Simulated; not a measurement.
# Ho4Ga2, r2SCAN: a self-consistent calculation at fixed positions

Program: an electronic-structure code (development build), plane waves with its own PAW datasets. The cell is a known structure type with other elements put in, then strained and with its atoms displaced. It was generated, and needn't be a real material.

## Input

Lengths are in Å, energies in eV and positions fractional. Keys for the starting density, mixing and convergence are left out.

```yaml
crystal:
  lattice:
    - [-0.034514, 0.041601, 5.886825]
    - [3.575401, -3.625854, 2.895562]
    - [3.473385, 3.489324, -2.938957]
  atoms:
    - { symbol: Ho, position: [0.631307, 0.557392, 0.815119], spin: 4.0 }
    - { symbol: Ho, position: [0.184602, 0.151168, 0.491394], spin: 4.0 }
    - { symbol: Ho, position: [0.363022, 0.545449, 0.222404], spin: 4.0 }
    - { symbol: Ho, position: [0.853443, 0.798683, 0.501166], spin: 4.0 }
    - { symbol: Ga, position: [0.272283, 0.993194, 0.017325] }
    - { symbol: Ga, position: [0.772197, 0.999202, 0.997055] }
kpoints:
  mp_grid: { grid: [4, 4, 4], shift: [0.0, 0.0, 0.5] }
magnetization:
  spin_polarized: true
scf:
  occupations: { method: fermi_dirac }
hamiltonian:
  pseudopotentials: { kind: paw }
  xc: r2scan
basis:
  ecutwfc: 500
```

## Result

- Free energy: -52910.3136 eV per cell, -8818.3856 eV per atom (its zero depends on the PAW datasets)
- Energy extrapolated to zero smearing: -52910.1912 eV per cell
- Valence electrons: 110
- k-points at the start of the run: 32
- Spin: collinear
- Total spin moment of the cell: about 19.3 μB

Electrons near each atom are the smooth valence density's integral over a sphere (radii in Å: Ho 1.40, Ga 1.40). The spheres may overlap, only waves up to 11 Å⁻¹ are summed, and the values aren't ionic charges. The spin moments are the program's own, from other spheres that don't overlap.

| Atom | Electrons | Spin moment, μB |
|---|---|---|
| Ho 1 | 18.87 | 4.19 |
| Ho 2 | 18.82 | 4.20 |
| Ho 3 | 18.87 | 4.18 |
| Ho 4 | 18.82 | 4.25 |
| Ga 5 | 12.20 | 0.00 |
| Ga 6 | 12.17 | 0.00 |

Long-wave Fourier components of the smooth valence density, as its integral over the cell times exp(-iG·r), in electrons:

| h k l | d, Å | Re | Im |
|---|---|---|---|
| 0 1 0 | 5.118 | 5.00 | 14.2 |
| 0 0 1 | 4.926 | -2.27 | -3.00 |
| 1 0 0 | 4.577 | -5.54 | -2.45 |
| 1 0 -1 | 4.543 | 2.92 | 4.56 |
| 1 1 -1 | 4.514 | 2.64 | 3.64 |
| 1 1 0 | 4.491 | 2.49 | -7.18 |
| 0 1 -1 | 3.576 | 0.02 | 1.19 |
| 0 1 1 | 3.522 | -2.77 | 1.12 |
| 2 1 -1 | 2.943 | 34.2 | -3.37 |
| 1 -1 0 | 2.860 | 41.4 | -1.01 |
| 1 -1 -1 | 2.838 | -35.2 | 1.94 |
| 1 2 -1 | 2.817 | 39.9 | -3.07 |
| 1 2 0 | 2.798 | -36.7 | 4.10 |
| 1 0 1 | 2.779 | -37.4 | 3.80 |

This state isn't known to be the ground state. An open f shell has many self-consistent states, and a run often ends in a higher one.
